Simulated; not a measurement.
# Tl4S4, a composed functional: a self-consistent calculation at fixed positions

Program: an electronic-structure code (development build), plane waves with its own PAW datasets. The cell is a known structure type with other elements put in, at an estimated volume. It was generated, and needn't be a real material.

## Input

Lengths are in Å, energies in eV and positions fractional. Keys for the starting density, mixing and convergence are left out.

```yaml
crystal:
  lattice:
    - [7.009888, 0.0, 0.0]
    - [0.0, 3.790243, 0.0]
    - [0.0, 0.0, 6.74954]
  atoms:
    - { symbol: Tl, position: [0.01, 0.25, 0.81] }
    - { symbol: Tl, position: [0.49, 0.75, 0.31] }
    - { symbol: Tl, position: [0.51, 0.25, 0.69] }
    - { symbol: Tl, position: [0.99, 0.75, 0.19] }
    - { symbol: S, position: [0.22, 0.25, 0.42] }
    - { symbol: S, position: [0.28, 0.75, 0.92] }
    - { symbol: S, position: [0.72, 0.25, 0.08] }
    - { symbol: S, position: [0.78, 0.75, 0.58] }
kpoints:
  mp_grid: { grid: [2, 3, 2], shift: [0, 0, 0] }
magnetization:
  spin_polarized: false
scf:
  occupations: { method: fermi_dirac }
hamiltonian:
  pseudopotentials: { kind: paw }
  xc: { preset: r2scan0, exx: 0.206 }
basis:
  ecutwfc: 500
```

## Result

The hybrid ran on the mesh above. Its free energy and density were then corrected to a 3×5×3 mesh, by adding the change that an r2SCAN run showed between the two meshes.

- Free energy: -49448.1203 eV per cell, -6181.0150 eV per atom (its zero depends on the PAW datasets)
- Valence electrons: 76
- k-points at the start of the run: 8
- Spin: not polarised

Electrons near each atom are the smooth valence density's integral over a sphere (radii in Å: Tl 1.40, S 1.32). The spheres may overlap, only waves up to 11 Å⁻¹ are summed, and the values aren't ionic charges.

| Atom | Electrons |
|---|---|
| Tl 1 | 11.25 |
| Tl 2 | 11.25 |
| Tl 3 | 11.25 |
| Tl 4 | 11.25 |
| S 5 | 5.24 |
| S 6 | 5.24 |
| S 7 | 5.24 |
| S 8 | 5.24 |

Long-wave Fourier components of the smooth valence density, as its integral over the cell times exp(-iG·r), in electrons:

| h k l | d, Å | Re | Im |
|---|---|---|---|
| 1 0 1 | 4.862 | 11.6 | 0.00 |
| 1 0 -1 | 4.862 | 11.6 | 0.00 |
| 2 0 0 | 3.505 | 19.3 | 0.00 |
| 0 0 2 | 3.375 | -15.8 | 0.00 |
| 0 1 1 | 3.305 | 22.4 | 0.00 |
| 0 1 -1 | 3.305 | -22.4 | 0.00 |
| 2 0 1 | 3.111 | 1.42 | 0.00 |
| 2 0 -1 | 3.111 | -1.42 | 0.00 |
| 1 0 2 | 3.041 | 10.1 | 0.00 |
| 1 0 -2 | 3.041 | -10.1 | 0.00 |
| 1 1 1 | 2.989 | 8.31 | 0.00 |
| 1 1 -1 | 2.989 | 8.31 | 0.00 |
| 1 -1 1 | 2.989 | -8.31 | 0.00 |
| 1 -1 -1 | 2.989 | -8.31 | 0.00 |

This state isn't known to be the ground state.
